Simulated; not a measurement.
# Ba2Ti2O6, PBE +U: a self-consistent calculation at fixed positions

Program: an electronic-structure code (development build), plane waves with its own PAW datasets. The cell matches entry 2100862 of the Crystallography Open Database, at 1.001 times its volume per atom.

## Input

Lengths are in Å, energies in eV and positions fractional. Keys for the starting density, mixing and convergence are left out.

```yaml
crystal:
  lattice:
    - [4.00791476, 0.0, 4.00791476]
    - [0.0, 4.00791476, 0.0]
    - [4.00791476, 0.0, -4.00791476]
  atoms:
    - { symbol: Ba, position: [0.0, 0.5, 0.5] }
    - { symbol: Ba, position: [0.5, 0.5, 0.0] }
    - { symbol: Ti, position: [0.0, 0.0, 0.0] }
    - { symbol: Ti, position: [0.5, 0.0, 0.5] }
    - { symbol: O, position: [0.25, 0.0, 0.25] }
    - { symbol: O, position: [0.75, 0.0, 0.75] }
    - { symbol: O, position: [0.0, 0.5, 0.0] }
    - { symbol: O, position: [0.5, 0.5, 0.5] }
    - { symbol: O, position: [0.25, 0.0, 0.75] }
    - { symbol: O, position: [0.75, 0.0, 0.25] }
kpoints:
  mp_grid: { grid: [3, 5, 3], shift: [0.5, 0.5, 0.5] }
magnetization:
  spin_polarized: false
scf:
  occupations: { method: fermi_dirac }
hamiltonian:
  pseudopotentials: { kind: paw }
  xc: pbe
  hubbard: { projectors: atomic, sites: [{ species: Ti, l: d, u_eff: 3.71 }] }
basis:
  ecutwfc: 420
```

## Result

- Free energy: -20310.7335 eV per cell, -2031.0734 eV per atom (its zero depends on the PAW datasets)
- Energy extrapolated to zero smearing: -20310.7335 eV per cell
- Valence electrons: 80
- k-points at the start of the run: 9
- Spin: not polarised

Electrons near each atom are the smooth valence density's integral over a sphere (radii in Å: Ba 1.40, Ti 1.40, O 0.95). The spheres may overlap, only waves up to 11 Å⁻¹ are summed, and the values aren't ionic charges.

| Atom | Electrons |
|---|---|
| Ba 1 | 7.46 |
| Ba 2 | 7.46 |
| Ti 3 | 11.60 |
| Ti 4 | 11.60 |
| O 5 | 5.71 |
| O 6 | 5.71 |
| O 7 | 5.71 |
| O 8 | 5.71 |
| O 9 | 5.71 |
| O 10 | 5.71 |

Eigenvalues of the Hubbard occupation matrices (for one spin):

- Ti 3 3d: 0.29 0.29 0.29 0.48 0.48
- Ti 4 3d: 0.29 0.29 0.29 0.48 0.48

Long-wave Fourier components of the smooth valence density, as its integral over the cell times exp(-iG·r), in electrons:

| h k l | d, Å | Re | Im |
|---|---|---|---|
| 0 1 0 | 4.008 | 17.0 | 0.00 |
| 1 0 1 | 4.008 | 17.0 | 0.00 |
| 1 0 -1 | 4.008 | 17.0 | 0.00 |
| 0 0 2 | 2.834 | 11.0 | 0.00 |
| 1 1 1 | 2.834 | 11.0 | 0.00 |
| 1 1 -1 | 2.834 | 11.0 | 0.00 |
| 1 -1 1 | 2.834 | 11.0 | 0.00 |
| 1 -1 -1 | 2.834 | 11.0 | 0.00 |
| 2 0 0 | 2.834 | 11.0 | 0.00 |
| 0 1 2 | 2.314 | -14.2 | 0.00 |
| 0 1 -2 | 2.314 | -14.2 | 0.00 |
| 2 1 0 | 2.314 | -14.2 | 0.00 |
| 2 -1 0 | 2.314 | -14.2 | 0.00 |
| 0 2 0 | 2.004 | 29.7 | 0.00 |

This state isn't known to be the ground state.
